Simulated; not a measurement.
# SrPdIn3, a composed functional: a self-consistent calculation at fixed positions

Program: an electronic-structure code (development build), plane waves with its own PAW datasets. The cell is a known structure type with other elements put in, then strained and with its atoms displaced. It was generated, and needn't be a real material.

## Input

Lengths are in Å, energies in eV and positions fractional. Keys for the starting density, mixing and convergence are left out.

```yaml
crystal:
  lattice:
    - [-0.001361, 4.787072, 0.011606]
    - [4.81893, -0.001361, 0.009547]
    - [2.397593, 2.37925, -5.607496]
  atoms:
    - { symbol: Sr, position: [0.005822, 0.997468, 0.988056] }
    - { symbol: Pd, position: [0.614378, 0.630312, 0.722909] }
    - { symbol: In, position: [0.762792, 0.25895, 0.508122] }
    - { symbol: In, position: [0.247041, 0.711156, 0.495872] }
    - { symbol: In, position: [0.391519, 0.411938, 0.164773] }
kpoints:
  mp_grid: { grid: [4, 4, 3], shift: [0.5, 0.0, 0.5] }
magnetization:
  spin_polarized: false
scf:
  occupations: { method: cold, width: 0.1732 }
  lower_state_search: "off"
hamiltonian:
  pseudopotentials: { kind: paw }
  xc: { exchange: r2scan, correlation: pbe }
basis:
  ecutwfc: 500
```

## Result

- Free energy: -27376.9479 eV per cell, -5475.3896 eV per atom (its zero depends on the PAW datasets)
- Energy extrapolated to zero smearing: -27376.9446 eV per cell
- Valence electrons: 67
- k-points at the start of the run: 24
- Spin: not polarised

Electrons near each atom are the smooth valence density's integral over a sphere (radii in Å: Sr 1.40, Pd 1.40, In 1.40). The spheres may overlap, only waves up to 11 Å⁻¹ are summed, and the values aren't ionic charges.

| Atom | Electrons |
|---|---|
| Sr 1 | 7.98 |
| Pd 2 | 17.44 |
| In 3 | 11.49 |
| In 4 | 11.48 |
| In 5 | 11.58 |

Long-wave Fourier components of the smooth valence density, as its integral over the cell times exp(-iG·r), in electrons:

| h k l | d, Å | Re | Im |
|---|---|---|---|
| 0 0 1 | 5.618 | -11.3 | 7.11 |
| 0 1 0 | 4.435 | -14.8 | 5.36 |
| 0 1 1 | 4.422 | -7.41 | -6.23 |
| 1 0 0 | 4.412 | -11.2 | 3.18 |
| 1 0 1 | 4.396 | -12.1 | -8.79 |
| 1 -1 0 | 3.397 | 9.66 | 4.15 |
| 1 1 1 | 3.395 | 9.63 | 3.71 |
| 0 1 -1 | 2.963 | 16.0 | -1.22 |
| 1 0 -1 | 2.957 | 14.4 | -0.58 |
| 0 1 2 | 2.951 | 11.0 | 2.66 |
| 1 0 2 | 2.943 | 15.7 | 3.48 |
| 1 1 0 | 2.914 | 21.6 | -3.62 |
| 1 -1 -1 | 2.908 | 20.9 | -6.80 |
| 1 -1 1 | 2.906 | 20.4 | 3.25 |

This state isn't known to be the ground state.
